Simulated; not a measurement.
# Rh2S4, revPBE0: a self-consistent calculation at fixed positions

Program: an electronic-structure code (development build), plane waves with its own PAW datasets. The cell is a known structure type with other elements put in, then strained and with its atoms displaced. It was generated, and needn't be a real material.

## Input

Lengths are in Å, energies in eV and positions fractional. Keys for the starting density, mixing and convergence are left out.

```yaml
crystal:
  lattice:
    - [5.724834, 0.007767, -0.038658]
    - [0.007767, 5.758198, -0.014284]
    - [-0.025638, -0.009473, 3.759214]
  atoms:
    - { symbol: Rh, position: [0.021741, 0.984983, 0.013543] }
    - { symbol: Rh, position: [0.450424, 0.49745, 0.511195] }
    - { symbol: S, position: [0.279226, 0.284764, 0.016624] }
    - { symbol: S, position: [0.212646, 0.767503, 0.566845] }
    - { symbol: S, position: [0.694682, 0.6982, 0.993502] }
    - { symbol: S, position: [0.770678, 0.17042, 0.416426] }
kpoints:
  mp_grid: { grid: [2, 2, 3], shift: [0, 0, 0] }
magnetization:
  spin_polarized: false
scf:
  occupations: { method: gaussian, width: 0.1289 }
hamiltonian:
  pseudopotentials: { kind: paw }
  xc: revpbe0
basis:
  ecutwfc: 420
```

## Result

The hybrid ran on the mesh above. Its free energy and density were then corrected to a 3×3×5 mesh, by adding the change that a revPBE run showed between the two meshes.

- Free energy: -16433.4145 eV per cell, -2738.9024 eV per atom (its zero depends on the PAW datasets)
- Valence electrons: 58
- k-points at the start of the run: 8
- Spin: not polarised

Electrons near each atom are the smooth valence density's integral over a sphere (radii in Å: Rh 1.40, S 1.32). The spheres may overlap, only waves up to 11 Å⁻¹ are summed, and the values aren't ionic charges.

| Atom | Electrons |
|---|---|
| Rh 1 | 16.23 |
| Rh 2 | 16.34 |
| S 3 | 5.31 |
| S 4 | 5.46 |
| S 5 | 5.10 |
| S 6 | 5.09 |

Long-wave Fourier components of the smooth valence density, as its integral over the cell times exp(-iG·r), in electrons:

| h k l | d, Å | Re | Im |
|---|---|---|---|
| 0 1 0 | 5.758 | 0.19 | 1.54 |
| 1 0 0 | 5.724 | -0.20 | -6.54 |
| 1 1 0 | 4.065 | 25.8 | 4.50 |
| 1 -1 0 | 4.054 | 25.7 | 2.04 |
| 0 0 1 | 3.759 | 0.85 | -0.75 |
| 1 0 -1 | 3.162 | 16.9 | 3.43 |
| 0 1 -1 | 3.155 | 21.7 | 2.94 |
| 0 1 1 | 3.140 | 16.4 | -1.49 |
| 1 0 1 | 3.123 | 21.0 | 0.24 |
| 0 2 0 | 2.879 | 12.9 | 0.30 |
| 2 0 0 | 2.862 | 9.89 | 2.15 |
| 1 1 -1 | 2.778 | -7.14 | -4.94 |
| 1 -1 -1 | 2.765 | 7.23 | -5.32 |
| 1 -1 1 | 2.748 | 8.30 | -5.76 |

This state isn't known to be the ground state.
